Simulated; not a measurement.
# Se4Ga4, a composed functional: a self-consistent calculation at fixed positions

Program: an electronic-structure code (development build), plane waves with its own PAW datasets. The cell matches entry 2105478 of the Crystallography Open Database, at 0.993 times its volume per atom.

## Input

Lengths are in Å, energies in eV and positions fractional. Keys for the starting density, mixing and convergence are left out.

```yaml
crystal:
  lattice:
    - [3.73435359, 0.0, 0.0]
    - [-1.8671768, 3.234042, 0.0]
    - [0.0, 0.0, 15.88222678]
  atoms:
    - { symbol: Se, position: [0.6667, 0.3333, 0.15] }
    - { symbol: Se, position: [0.6666, 0.3333, 0.85] }
    - { symbol: Ga, position: [0.3333, 0.6667, 0.425] }
    - { symbol: Ga, position: [0.3334, 0.6667, 0.575] }
    - { symbol: Ga, position: [0.0, 0.0, 0.075] }
    - { symbol: Ga, position: [0.0, 0.0, 0.925] }
    - { symbol: Se, position: [0.0, 0.0, 0.35] }
    - { symbol: Se, position: [0.0, 0.0, 0.65] }
kpoints:
  mp_grid: { grid: [6, 6, 2], shift: [0.0, 0.0, 0.0] }
magnetization:
  spin_polarized: false
scf:
  occupations: { method: fermi_dirac }
  lower_state_search: "off"
hamiltonian:
  pseudopotentials: { kind: paw }
  xc: { exchange: { rpw86: 0.78, rpbe: 0.22 }, correlation: pbe }
basis:
  ecutwfc: 420
```

## Result

- Free energy: -37222.4782 eV per cell, -4652.8098 eV per atom (its zero depends on the PAW datasets)
- Energy extrapolated to zero smearing: -37222.4780 eV per cell
- Valence electrons: 116
- k-points at the start of the run: 26
- Spin: not polarised

Electrons near each atom are the smooth valence density's integral over a sphere (radii in Å: Se 1.40, Ga 1.40). The spheres may overlap, only waves up to 11 Å⁻¹ are summed, and the values aren't ionic charges.

| Atom | Electrons |
|---|---|
| Se 1 | 15.11 |
| Se 2 | 15.11 |
| Ga 3 | 12.21 |
| Ga 4 | 12.21 |
| Ga 5 | 12.20 |
| Ga 6 | 12.20 |
| Se 7 | 15.11 |
| Se 8 | 15.11 |

Long-wave Fourier components of the smooth valence density, as its integral over the cell times exp(-iG·r), in electrons:

| h k l | d, Å | Re | Im |
|---|---|---|---|
| 0 0 2 | 7.941 | 9.97 | 0.00 |
| 0 0 4 | 3.971 | -53.4 | 0.00 |
| 1 0 0 | 3.234 | 20.9 | 3.46 |
| 1 -1 0 | 3.234 | 20.9 | -3.46 |
| 0 1 0 | 3.234 | 20.9 | -3.46 |
| 1 0 1 | 3.169 | 5.05 | 26.0 |
| 1 0 -1 | 3.169 | 5.05 | 26.0 |
| 1 -1 1 | 3.169 | 5.05 | -26.0 |
| 1 -1 -1 | 3.169 | 5.05 | -26.0 |
| 0 1 1 | 3.169 | 5.05 | -26.0 |
| 0 1 -1 | 3.169 | 5.05 | -26.0 |
| 1 -1 2 | 2.995 | 2.04 | 15.1 |
| 1 -1 -2 | 2.995 | 2.03 | 15.1 |
| 1 0 2 | 2.995 | 2.04 | -15.1 |

This state isn't known to be the ground state.
